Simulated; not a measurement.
# SiC3H6, r2SCAN: a self-consistent calculation at fixed positions

Program: an electronic-structure code (development build), plane waves with its own PAW datasets. The system is an isolated atom, molecule or cluster in a periodic box.

## Input

Lengths are in Å, energies in eV and positions fractional. Keys for the starting density, mixing and convergence are left out.

```yaml
crystal:
  lattice:
    - [13.570373, 0.0, 0.0]
    - [0.0, 13.71401, 0.0]
    - [0.0, 0.0, 15.388072]
  atoms:
    - { symbol: Si, position: [0.463899667, 0.566502798, 0.385339963] }
    - { symbol: C, position: [0.510894729, 0.505419967, 0.48461507] }
    - { symbol: C, position: [0.533407649, 0.455630605, 0.550873832] }
    - { symbol: C, position: [0.568419459, 0.408908674, 0.629749885] }
    - { symbol: H, position: [0.518990377, 0.644964429, 0.375052312] }
    - { symbol: H, position: [0.466131774, 0.497190412, 0.316411403] }
    - { symbol: H, position: [0.358793491, 0.59957213, 0.397037373] }
    - { symbol: H, position: [0.579246588, 0.462848917, 0.683588597] }
    - { symbol: H, position: [0.524447142, 0.355035571, 0.650654067] }
    - { symbol: H, position: [0.641206509, 0.384359152, 0.622486677] }
kpoints:
  mp_grid: { grid: [1, 1, 1], shift: [0.0, 0.0, 0.0] }
magnetization:
  spin_polarized: false
scf:
  occupations: { method: fermi_dirac, width: 0.0151 }
  lower_state_search: "off"
hamiltonian:
  pseudopotentials: { kind: paw }
  xc: r2scan
basis:
  ecutwfc: 500
```

## Result

- Free energy: -1487.5717 eV per cell, -148.7572 eV per atom (its zero depends on the PAW datasets)
- Energy extrapolated to zero smearing: -1487.5717 eV per cell
- Valence electrons: 22
- k-points at the start of the run: 1
- Spin: not polarised

Electrons near each atom are the smooth valence density's integral over a sphere (radii in Å: Si 1.40, C 1.06, H 0.66). The spheres may overlap, only waves up to 11 Å⁻¹ are summed, and the values aren't ionic charges.

| Atom | Electrons |
|---|---|
| Si 1 | 4.33 |
| C 2 | 4.30 |
| C 3 | 4.44 |
| C 4 | 4.82 |
| H 5 | 0.84 |
| H 6 | 0.77 |
| H 7 | 0.72 |
| H 8 | 0.83 |
| H 9 | 0.99 |
| H 10 | 0.92 |

Long-wave Fourier components of the smooth valence density, as its integral over the cell times exp(-iG·r), in electrons:

| h k l | d, Å | Re | Im |
|---|---|---|---|
| 0 0 1 | 15.388 | -16.8 | 1.31 |
| 0 1 0 | 13.714 | -19.0 | -1.80 |
| 1 0 0 | 13.570 | -19.9 | 2.34 |
| 0 1 1 | 10.238 | 19.5 | 0.19 |
| 0 1 -1 | 10.238 | 9.85 | 2.15 |
| 1 0 1 | 10.178 | 11.8 | -2.73 |
| 1 0 -1 | 10.178 | 18.7 | -0.64 |
| 1 1 0 | 9.646 | 19.7 | -0.34 |
| 1 -1 0 | 9.646 | 14.9 | -3.53 |
| 1 1 1 | 8.173 | -16.4 | 1.93 |
| 1 1 -1 | 8.173 | -13.8 | -1.19 |
| 1 -1 1 | 8.173 | -4.57 | 2.48 |
| 1 -1 -1 | 8.173 | -18.8 | 2.51 |
| 0 0 2 | 7.694 | 5.71 | -1.81 |

This state isn't known to be the ground state.
